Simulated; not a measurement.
# BiAgS2Cl6, a composed functional: a self-consistent calculation at fixed positions

Program: an electronic-structure code (development build), plane waves with its own PAW datasets. The cell is a known structure type with other elements put in, then strained and with its atoms displaced. It was generated, and needn't be a real material.

## Input

Lengths are in Å, energies in eV and positions fractional. Keys for the starting density, mixing and convergence are left out.

```yaml
crystal:
  lattice:
    - [0.040778, 4.938525, 4.991878]
    - [5.241456, -0.167398, 5.200054]
    - [5.041273, 4.946518, 0.032784]
  atoms:
    - { symbol: Bi, position: [0.987761, 0.075169, 0.010659] }
    - { symbol: Ag, position: [0.433736, 0.569937, 0.466578] }
    - { symbol: S, position: [0.748183, 0.721619, 0.737382] }
    - { symbol: S, position: [0.290836, 0.244026, 0.22311] }
    - { symbol: Cl, position: [0.738849, 0.735039, 0.26822] }
    - { symbol: Cl, position: [0.270226, 0.233466, 0.770019] }
    - { symbol: Cl, position: [0.25149, 0.773867, 0.710127] }
    - { symbol: Cl, position: [0.73043, 0.270254, 0.268405] }
    - { symbol: Cl, position: [0.744668, 0.271471, 0.728957] }
    - { symbol: Cl, position: [0.233959, 0.781494, 0.260701] }
kpoints:
  mp_grid: { grid: [3, 3, 3], shift: [0.0, 0.0, 0.0] }
magnetization:
  spin_polarized: false
scf:
  occupations: { method: fermi_dirac }
  lower_state_search: "off"
hamiltonian:
  pseudopotentials: { kind: paw }
  xc: { exchange: r2scan, correlation: pbe }
basis:
  ecutwfc: 500
```

## Result

- Free energy: -28322.0443 eV per cell, -2832.2044 eV per atom (its zero depends on the PAW datasets)
- Energy extrapolated to zero smearing: -28321.7685 eV per cell
- Valence electrons: 88
- k-points at the start of the run: 14
- Spin: not polarised

Electrons near each atom are the smooth valence density's integral over a sphere (radii in Å: Bi 1.40, Ag 1.40, S 1.32, Cl 1.28). The spheres may overlap, only waves up to 11 Å⁻¹ are summed, and the values aren't ionic charges.

| Atom | Electrons |
|---|---|
| Bi 1 | 12.80 |
| Ag 2 | 18.38 |
| S 3 | 4.71 |
| S 4 | 4.71 |
| Cl 5 | 6.15 |
| Cl 6 | 6.35 |
| Cl 7 | 6.19 |
| Cl 8 | 6.31 |
| Cl 9 | 6.13 |
| Cl 10 | 6.53 |

Long-wave Fourier components of the smooth valence density, as its integral over the cell times exp(-iG·r), in electrons:

| h k l | d, Å | Re | Im |
|---|---|---|---|
| 0 1 0 | 6.081 | -4.45 | 1.59 |
| 1 1 1 | 5.819 | -7.62 | -7.96 |
| 0 0 1 | 5.773 | -7.09 | -4.40 |
| 1 0 0 | 5.759 | -6.01 | -5.61 |
| 0 1 1 | 5.115 | 27.8 | -12.4 |
| 1 1 0 | 5.073 | 28.7 | -7.37 |
| 1 0 1 | 5.022 | 26.1 | 8.16 |
| 1 2 1 | 3.688 | 16.5 | -10.8 |
| 1 -1 0 | 3.639 | 14.9 | 9.25 |
| 0 1 -1 | 3.631 | 17.4 | -14.2 |
| 1 1 2 | 3.531 | 18.5 | 0.70 |
| 1 0 -1 | 3.521 | 20.2 | 2.21 |
| 2 1 1 | 3.511 | 17.3 | 5.40 |
| 0 2 1 | 3.154 | -2.99 | 0.80 |

This state isn't known to be the ground state.
